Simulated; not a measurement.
# Sb4YClBi2, HSE06: a self-consistent calculation at fixed positions

Program: an electronic-structure code (development build), plane waves with its own PAW datasets. The cell is a known structure type with other elements put in, then strained and with its atoms displaced. It was generated, and needn't be a real material.

## Input

Lengths are in Å, energies in eV and positions fractional. Keys for the starting density, mixing and convergence are left out.

```yaml
crystal:
  lattice:
    - [4.490269, -0.018295, 0.029982]
    - [-0.018295, 4.48793, 0.046772]
    - [0.069205, 0.10796, 10.373745]
  atoms:
    - { symbol: Sb, position: [0.495101, 0.035709, 0.863781] }
    - { symbol: Sb, position: [0.999902, 0.464747, 0.847002] }
    - { symbol: Sb, position: [0.493645, 0.990418, 0.160677] }
    - { symbol: Sb, position: [0.971975, 0.497545, 0.167562] }
    - { symbol: "Y", position: [0.98282, 0.984872, 0.003642] }
    - { symbol: Cl, position: [0.975473, 0.021818, 0.493127] }
    - { symbol: Bi, position: [0.493599, 0.553514, 0.717228] }
    - { symbol: Bi, position: [0.484528, 0.504435, 0.27615] }
kpoints:
  mp_grid: { grid: [3, 3, 1], shift: [0, 0, 0] }
magnetization:
  spin_polarized: false
scf:
  occupations: { method: fermi_dirac }
hamiltonian:
  pseudopotentials: { kind: paw }
  xc: hse06
basis:
  ecutwfc: 420
```

## Result

The hybrid ran on the mesh above. Its free energy and density were then corrected to a 4×4×2 mesh, by adding the change that a PBE run showed between the two meshes.

- Free energy: -55677.2727 eV per cell, -6959.6591 eV per atom (its zero depends on the PAW datasets)
- Valence electrons: 108
- k-points at the start of the run: 5
- Spin: not polarised

Electrons near each atom are the smooth valence density's integral over a sphere (radii in Å: Sb 1.40, Y 1.40, Cl 1.28, Bi 1.40). The spheres may overlap, only waves up to 11 Å⁻¹ are summed, and the values aren't ionic charges.

| Atom | Electrons |
|---|---|
| Sb 1 | 13.56 |
| Sb 2 | 13.55 |
| Sb 3 | 13.64 |
| Sb 4 | 13.65 |
| Y 5 | 9.63 |
| Cl 6 | 6.14 |
| Bi 7 | 13.08 |
| Bi 8 | 13.37 |

Long-wave Fourier components of the smooth valence density, as its integral over the cell times exp(-iG·r), in electrons:

| h k l | d, Å | Re | Im |
|---|---|---|---|
| 0 0 1 | 10.371 | 30.3 | -2.63 |
| 0 0 2 | 5.186 | -25.0 | 1.25 |
| 1 0 0 | 4.490 | -8.83 | 1.38 |
| 0 1 0 | 4.487 | -8.14 | -0.71 |
| 0 1 1 | 4.150 | 8.41 | -2.31 |
| 1 0 1 | 4.141 | 5.66 | 1.07 |
| 1 0 -1 | 4.100 | 3.58 | 0.48 |
| 0 1 -1 | 4.087 | 5.94 | -1.94 |
| 0 0 3 | 3.457 | -26.4 | 6.56 |
| 0 1 2 | 3.429 | 35.1 | -1.43 |
| 1 0 2 | 3.417 | 25.8 | 2.59 |
| 1 0 -2 | 3.372 | 22.4 | 0.99 |
| 0 1 -2 | 3.359 | 23.1 | -2.71 |
| 1 -1 0 | 3.187 | -11.2 | 3.73 |

This state isn't known to be the ground state.
